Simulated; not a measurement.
# Rh3Sb, LDA: a self-consistent calculation at fixed positions

Program: an electronic-structure code (development build), plane waves with its own PAW datasets. The cell is a known structure type with other elements put in, then strained and with its atoms displaced. It was generated, and needn't be a real material.

## Input

Lengths are in Å, energies in eV and positions fractional. Keys for the starting density, mixing and convergence are left out.

```yaml
crystal:
  lattice:
    - [4.058935, -0.013788, -0.061993]
    - [-0.013788, 3.958061, 0.015857]
    - [-0.061993, 0.015857, 4.251295]
  atoms:
    - { symbol: Rh, position: [0.965291, 0.427893, 0.450481] }
    - { symbol: Rh, position: [0.542818, 0.032714, 0.56379] }
    - { symbol: Rh, position: [0.538383, 0.37844, 0.049481] }
    - { symbol: Sb, position: [0.073183, 0.863546, 0.011579] }
kpoints:
  mp_grid: { grid: [5, 5, 4], shift: [0.5, 0.5, 0.5] }
magnetization:
  spin_polarized: false
scf:
  occupations: { method: fermi_dirac }
  lower_state_search: "off"
hamiltonian:
  pseudopotentials: { kind: paw }
  xc: lda
basis:
  ecutwfc: 420
```

## Result

- Free energy: -25170.5082 eV per cell, -6292.6271 eV per atom (its zero depends on the PAW datasets)
- Energy extrapolated to zero smearing: -25170.4222 eV per cell
- Valence electrons: 66
- k-points at the start of the run: 50
- Spin: not polarised

Electrons near each atom are the smooth valence density's integral over a sphere (radii in Å: Rh 1.40, Sb 1.40). The spheres may overlap, only waves up to 11 Å⁻¹ are summed, and the values aren't ionic charges.

| Atom | Electrons |
|---|---|
| Rh 1 | 16.42 |
| Rh 2 | 16.35 |
| Rh 3 | 16.43 |
| Sb 4 | 13.20 |

Long-wave Fourier components of the smooth valence density, as its integral over the cell times exp(-iG·r), in electrons:

| h k l | d, Å | Re | Im |
|---|---|---|---|
| 0 0 1 | 4.250 | -1.18 | -3.78 |
| 1 0 0 | 4.058 | -2.77 | 4.57 |
| 0 1 0 | 3.958 | -1.28 | -9.07 |
| 1 0 -1 | 2.979 | -2.51 | -1.66 |
| 0 1 1 | 2.907 | -4.30 | 14.7 |
| 1 0 1 | 2.892 | -2.27 | -10.6 |
| 0 1 -1 | 2.885 | 0.29 | -2.82 |
| 1 -1 0 | 2.843 | -12.5 | -13.8 |
| 1 1 0 | 2.824 | -0.43 | 6.66 |
| 1 -1 -1 | 2.392 | 24.1 | -13.8 |
| 1 1 -1 | 2.369 | 28.1 | 11.7 |
| 1 1 1 | 2.336 | 24.5 | 4.52 |
| 1 -1 1 | 2.335 | 18.9 | -17.8 |
| 0 0 2 | 2.125 | 23.1 | -6.18 |

This state isn't known to be the ground state.
